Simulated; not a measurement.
# SrSn2Ag2, r2SCAN: a self-consistent calculation at fixed positions

Program: an electronic-structure code (development build), plane waves with its own PAW datasets. The cell is strained, with displaced atoms. It was generated, and needn't be a real material.

## Input

Lengths are in Å, energies in eV and positions fractional. Keys for the starting density, mixing and convergence are left out.

```yaml
crystal:
  lattice:
    - [0.098094, 4.751654, 0.154918]
    - [4.684917, 0.098094, -0.019378]
    - [2.415842, 2.230314, -5.879026]
  atoms:
    - { symbol: Sr, position: [0.090286, 0.036749, 0.015278] }
    - { symbol: Sn, position: [0.415186, 0.328928, 0.229351] }
    - { symbol: Sn, position: [0.615316, 0.597685, 0.720228] }
    - { symbol: Ag, position: [0.736165, 0.237448, 0.524312] }
    - { symbol: Ag, position: [0.325134, 0.823274, 0.473557] }
kpoints:
  mp_grid: { grid: [4, 4, 3], shift: [0.0, 0.5, 0.5] }
magnetization:
  spin_polarized: false
scf:
  occupations: { method: fermi_dirac }
  lower_state_search: "off"
hamiltonian:
  pseudopotentials: { kind: paw }
  xc: r2scan
basis:
  ecutwfc: 500
```

## Result

- Free energy: -30839.8066 eV per cell, -6167.9613 eV per atom (its zero depends on the PAW datasets)
- Energy extrapolated to zero smearing: -30839.7686 eV per cell
- Valence electrons: 76
- k-points at the start of the run: 24
- Spin: not polarised

Electrons near each atom are the smooth valence density's integral over a sphere (radii in Å: Sr 1.40, Sn 1.40, Ag 1.40). The spheres may overlap, only waves up to 11 Å⁻¹ are summed, and the values aren't ionic charges.

| Atom | Electrons |
|---|---|
| Sr 1 | 8.01 |
| Sn 2 | 12.49 |
| Sn 3 | 12.49 |
| Ag 4 | 18.19 |
| Ag 5 | 18.39 |

Long-wave Fourier components of the smooth valence density, as its integral over the cell times exp(-iG·r), in electrons:

| h k l | d, Å | Re | Im |
|---|---|---|---|
| 0 0 1 | 5.937 | -26.4 | -1.08 |
| 1 0 0 | 4.506 | -20.1 | -0.27 |
| 0 1 1 | 4.371 | -11.4 | -7.28 |
| 0 1 0 | 4.340 | 0.74 | -6.27 |
| 1 0 1 | 4.307 | -3.18 | -5.41 |
| 1 1 1 | 3.403 | -3.26 | 10.5 |
| 1 -1 0 | 3.263 | -5.89 | -7.10 |
| 1 0 -1 | 3.141 | 25.2 | -7.02 |
| 0 1 2 | 3.038 | 12.9 | 4.36 |
| 0 1 -1 | 3.007 | 6.68 | 2.36 |
| 1 1 0 | 3.004 | 24.7 | -11.2 |
| 0 0 2 | 2.969 | 12.8 | -5.61 |
| 1 0 2 | 2.945 | 17.3 | -0.30 |
| 1 -1 -1 | 2.925 | 31.4 | -2.59 |

This state isn't known to be the ground state.
